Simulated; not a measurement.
# Co8Cr16, a composed functional: a self-consistent calculation at fixed positions

Program: an electronic-structure code (development build), plane waves with its own PAW datasets. The cell is strained, with displaced atoms. It was generated, and needn't be a real material.

## Input

Lengths are in Å, energies in eV and positions fractional. Keys for the starting density, mixing and convergence are left out.

```yaml
crystal:
  lattice:
    - [-4.360518, 4.161663, 8.541978]
    - [4.162597, -4.28823, 8.506302]
    - [4.182141, 4.14553, -0.081122]
  atoms:
    - { symbol: Co, position: [0.010286, 0.993109, 0.004555] }
    - { symbol: Co, position: [0.003868, 0.493621, 0.505686] }
    - { symbol: Co, position: [0.500497, 0.021921, 0.494668] }
    - { symbol: Co, position: [0.50573, 0.498369, 0.993819] }
    - { symbol: Co, position: [0.135198, 0.125167, 0.510531] }
    - { symbol: Co, position: [0.132362, 0.609266, 0.989191] }
    - { symbol: Co, position: [0.625876, 0.121212, 0.991416] }
    - { symbol: Co, position: [0.618502, 0.628493, 0.510535] }
    - { symbol: Cr, position: [0.298683, 0.322385, 0.248054] }
    - { symbol: Cr, position: [0.315365, 0.81593, 0.750504] }
    - { symbol: Cr, position: [0.815112, 0.304868, 0.73391] }
    - { symbol: Cr, position: [0.811192, 0.819915, 0.26958] }
    - { symbol: Cr, position: [0.064365, 0.312933, 0.027179] }
    - { symbol: Cr, position: [0.066722, 0.797244, 0.47476] }
    - { symbol: Cr, position: [0.567355, 0.305079, 0.504346] }
    - { symbol: Cr, position: [0.555558, 0.817831, 0.006236] }
    - { symbol: Cr, position: [0.308493, 0.312684, 0.749498] }
    - { symbol: Cr, position: [0.299097, 0.822387, 0.217685] }
    - { symbol: Cr, position: [0.802976, 0.32476, 0.255252] }
    - { symbol: Cr, position: [0.818039, 0.799639, 0.752668] }
    - { symbol: Cr, position: [0.306711, 0.062689, 0.995996] }
    - { symbol: Cr, position: [0.310247, 0.553942, 0.502488] }
    - { symbol: Cr, position: [0.818804, 0.059194, 0.497129] }
    - { symbol: Cr, position: [0.817595, 0.550016, 0.965324] }
kpoints:
  mp_grid: { grid: [2, 2, 3], shift: [0.0, 0.0, 0.5] }
magnetization:
  spin_polarized: false
scf:
  occupations: { method: fermi_dirac }
  lower_state_search: "off"
hamiltonian:
  pseudopotentials: { kind: paw }
  xc:
    exchange: { pbe: { weight: 1.0, kappa: 1.204, mu: 0.1523 } }
    correlation: pbe
basis:
  ecutwfc: 420
```

## Result

- Free energy: -94446.1672 eV per cell, -3935.2570 eV per atom (its zero depends on the PAW datasets)
- Energy extrapolated to zero smearing: -94444.6684 eV per cell
- Valence electrons: 360
- k-points at the start of the run: 8
- Spin: not polarised

Electrons near each atom are the smooth valence density's integral over a sphere (radii in Å: Co 1.39, Cr 1.40). The spheres may overlap, only waves up to 11 Å⁻¹ are summed, and the values aren't ionic charges.

| Atom | Electrons |
|---|---|
| Co 1 | 15.73 |
| Co 2 | 15.73 |
| Co 3 | 15.71 |
| Co 4 | 15.71 |
| Co 5 | 15.72 |
| Co 6 | 15.73 |
| Co 7 | 15.71 |
| Co 8 | 15.71 |
| Cr 9 | 12.72 |
| Cr 10 | 12.69 |
| Cr 11 | 12.70 |
| Cr 12 | 12.69 |
| Cr 13 | 12.68 |
| Cr 14 | 12.67 |
| Cr 15 | 12.66 |
| Cr 16 | 12.63 |
| Cr 17 | 12.67 |
| Cr 18 | 12.71 |
| Cr 19 | 12.68 |
| Cr 20 | 12.65 |
| Cr 21 | 12.69 |
| Cr 22 | 12.66 |
| Cr 23 | 12.66 |
| Cr 24 | 12.67 |

Long-wave Fourier components of the smooth valence density, as its integral over the cell times exp(-iG·r), in electrons:

| h k l | d, Å | Re | Im |
|---|---|---|---|
| 1 0 0 | 9.839 | 1.53 | -4.53 |
| 0 1 0 | 9.786 | -2.04 | -4.23 |
| 1 1 0 | 8.522 | -2.87 | 1.22 |
| 1 -1 0 | 6.001 | -2.80 | -1.98 |
| 0 0 1 | 5.887 | -0.64 | 3.19 |
| 2 1 0 | 5.146 | -2.68 | 3.62 |
| 1 2 0 | 5.123 | 1.02 | 2.78 |
| 1 0 -1 | 5.103 | 1.55 | -2.36 |
| 0 1 -1 | 5.064 | 1.80 | 8.48 |
| 0 1 1 | 5.025 | 0.77 | -0.62 |
| 1 0 1 | 5.002 | -4.39 | -8.69 |
| 2 0 0 | 4.920 | -12.1 | -0.61 |
| 1 1 -1 | 4.906 | -6.26 | -10.2 |
| 0 2 0 | 4.893 | -0.70 | 8.39 |

This state isn't known to be the ground state.
